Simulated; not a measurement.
# C2OH5F, PBE: a self-consistent calculation at fixed positions

Program: an electronic-structure code (development build), plane waves with its own PAW datasets. The system is an isolated atom, molecule or cluster in a periodic box.

## Input

Lengths are in Å, energies in eV and positions fractional. Keys for the starting density, mixing and convergence are left out.

```yaml
crystal:
  lattice:
    - [10.734299, 0.0, 0.0]
    - [0.0, 11.305045, 0.0]
    - [0.0, 0.0, 10.904244]
  atoms:
    - { symbol: C, position: [0.466681934, 0.492100804, 0.54423804] }
    - { symbol: O, position: [0.465682754, 0.371672951, 0.533621977] }
    - { symbol: C, position: [0.555762141, 0.545859592, 0.45673611] }
    - { symbol: H, position: [0.369274937, 0.526936332, 0.529677765] }
    - { symbol: H, position: [0.493787479, 0.514587671, 0.636480298] }
    - { symbol: H, position: [0.431776758, 0.350631727, 0.451972597] }
    - { symbol: F, position: [0.592501134, 0.649368273, 0.493338741] }
    - { symbol: H, position: [0.630725063, 0.485342957, 0.439800927] }
    - { symbol: H, position: [0.50945338, 0.555761393, 0.363519702] }
kpoints:
  mp_grid: { grid: [1, 1, 1], shift: [0.0, 0.0, 0.0] }
magnetization:
  spin_polarized: false
scf:
  occupations: { method: fixed }
  lower_state_search: "off"
hamiltonian:
  pseudopotentials: { kind: paw }
  xc: pbe
basis:
  ecutwfc: 420
```

## Result

- Free energy: -1956.2089 eV per cell, -217.3565 eV per atom (its zero depends on the PAW datasets)
- Valence electrons: 26
- k-points at the start of the run: 1
- Spin: not polarised

Electrons near each atom are the smooth valence density's integral over a sphere (radii in Å: C 1.06, O 0.95, H 0.66, F 0.96). The spheres may overlap, only waves up to 11 Å⁻¹ are summed, and the values aren't ionic charges.

| Atom | Electrons |
|---|---|
| C 1 | 5.00 |
| O 2 | 6.00 |
| C 3 | 5.25 |
| H 4 | 0.85 |
| H 5 | 0.90 |
| H 6 | 1.00 |
| F 7 | 6.92 |
| H 8 | 0.92 |
| H 9 | 0.85 |

Long-wave Fourier components of the smooth valence density, as its integral over the cell times exp(-iG·r), in electrons:

| h k l | d, Å | Re | Im |
|---|---|---|---|
| 0 1 0 | 11.305 | -19.9 | 1.95 |
| 0 0 1 | 10.904 | -24.0 | 0.66 |
| 1 0 0 | 10.734 | -22.9 | 2.74 |
| 0 1 1 | 7.848 | 19.6 | -2.37 |
| 0 1 -1 | 7.848 | 16.7 | -1.38 |
| 1 1 0 | 7.784 | 13.1 | -2.68 |
| 1 -1 0 | 7.784 | 22.0 | -0.52 |
| 1 0 1 | 7.650 | 22.4 | -3.41 |
| 1 0 -1 | 7.650 | 19.7 | -1.91 |
| 1 1 1 | 6.335 | -14.3 | 3.20 |
| 1 1 -1 | 6.335 | -9.23 | 1.90 |
| 1 -1 1 | 6.335 | -20.1 | 1.02 |
| 1 -1 -1 | 6.335 | -20.5 | 0.02 |
| 0 2 0 | 5.652 | 6.79 | -2.25 |

This state isn't known to be the ground state.
